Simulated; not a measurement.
# In2Si2O7, a composed functional: a self-consistent calculation at fixed positions

Program: an electronic-structure code (development build), plane waves with its own PAW datasets. The cell is a slab in vacuum. It was generated, and needn't be a real material.

## Input

Lengths are in Å, energies in eV and positions fractional. Keys for the starting density, mixing and convergence are left out.

```yaml
crystal:
  lattice:
    - [5.469756, 0.0, 0.0]
    - [1.699696, -6.382052, 0.0]
    - [0.0, 0.0, 15.321028]
  atoms:
    - { symbol: In, position: [0.288166, 0.364434, 0.023281] }
    - { symbol: In, position: [0.653192, 0.018937, 0.17521] }
    - { symbol: Si, position: [0.214042, 0.872524, 0.05558] }
    - { symbol: Si, position: [0.750698, 0.493256, 0.147864] }
    - { symbol: O, position: [0.946751, 0.409701, 0.221752] }
    - { symbol: O, position: [0.381477, 0.646361, 0.021955] }
    - { symbol: O, position: [0.572356, 0.720872, 0.183] }
    - { symbol: O, position: [0.364967, 0.054382, 0.066931] }
    - { symbol: O, position: [0.905457, 0.503322, 0.060286] }
    - { symbol: O, position: [0.572497, 0.320642, 0.133766] }
    - { symbol: O, position: [0.043306, 0.865412, 0.138957] }
kpoints:
  mp_grid: { grid: [4, 3, 1], shift: [0.0, 0.5, 0.0] }
magnetization:
  spin_polarized: false
scf:
  occupations: { method: fermi_dirac }
  lower_state_search: "off"
hamiltonian:
  pseudopotentials: { kind: paw }
  xc: { exchange: pbe, correlation: pbe }
basis:
  ecutwfc: 420
```

## Result

- Free energy: -16437.8541 eV per cell, -1494.3504 eV per atom (its zero depends on the PAW datasets)
- Energy extrapolated to zero smearing: -16437.7680 eV per cell
- Valence electrons: 76
- k-points at the start of the run: 7
- Spin: not polarised

Electrons near each atom are the smooth valence density's integral over a sphere (radii in Å: In 1.40, Si 1.40, O 0.95). The spheres may overlap, only waves up to 11 Å⁻¹ are summed, and the values aren't ionic charges.

| Atom | Electrons |
|---|---|
| In 1 | 11.48 |
| In 2 | 11.41 |
| Si 3 | 6.14 |
| Si 4 | 7.31 |
| O 5 | 5.69 |
| O 6 | 5.76 |
| O 7 | 5.72 |
| O 8 | 5.80 |
| O 9 | 5.79 |
| O 10 | 5.79 |
| O 11 | 5.74 |

Long-wave Fourier components of the smooth valence density, as its integral over the cell times exp(-iG·r), in electrons:

| h k l | d, Å | Re | Im |
|---|---|---|---|
| 0 0 1 | 15.321 | 52.0 | -43.3 |
| 0 0 2 | 7.660 | 8.34 | -45.5 |
| 0 1 0 | 6.382 | -5.99 | -3.14 |
| 0 1 1 | 5.891 | -6.81 | -4.61 |
| 0 1 -1 | 5.891 | -6.06 | -1.14 |
| 1 0 0 | 5.285 | -10.1 | -1.06 |
| 0 0 3 | 5.107 | -10.1 | -17.6 |
| 1 0 1 | 4.997 | 1.92 | -4.74 |
| 1 0 -1 | 4.997 | -19.1 | -13.6 |
| 0 1 2 | 4.903 | -9.71 | -6.33 |
| 0 1 -2 | 4.903 | -9.16 | -0.07 |
| 1 1 0 | 4.709 | -8.54 | 3.55 |
| 1 1 1 | 4.502 | -4.54 | 9.79 |
| 1 1 -1 | 4.502 | -4.97 | -0.44 |

This state isn't known to be the ground state.
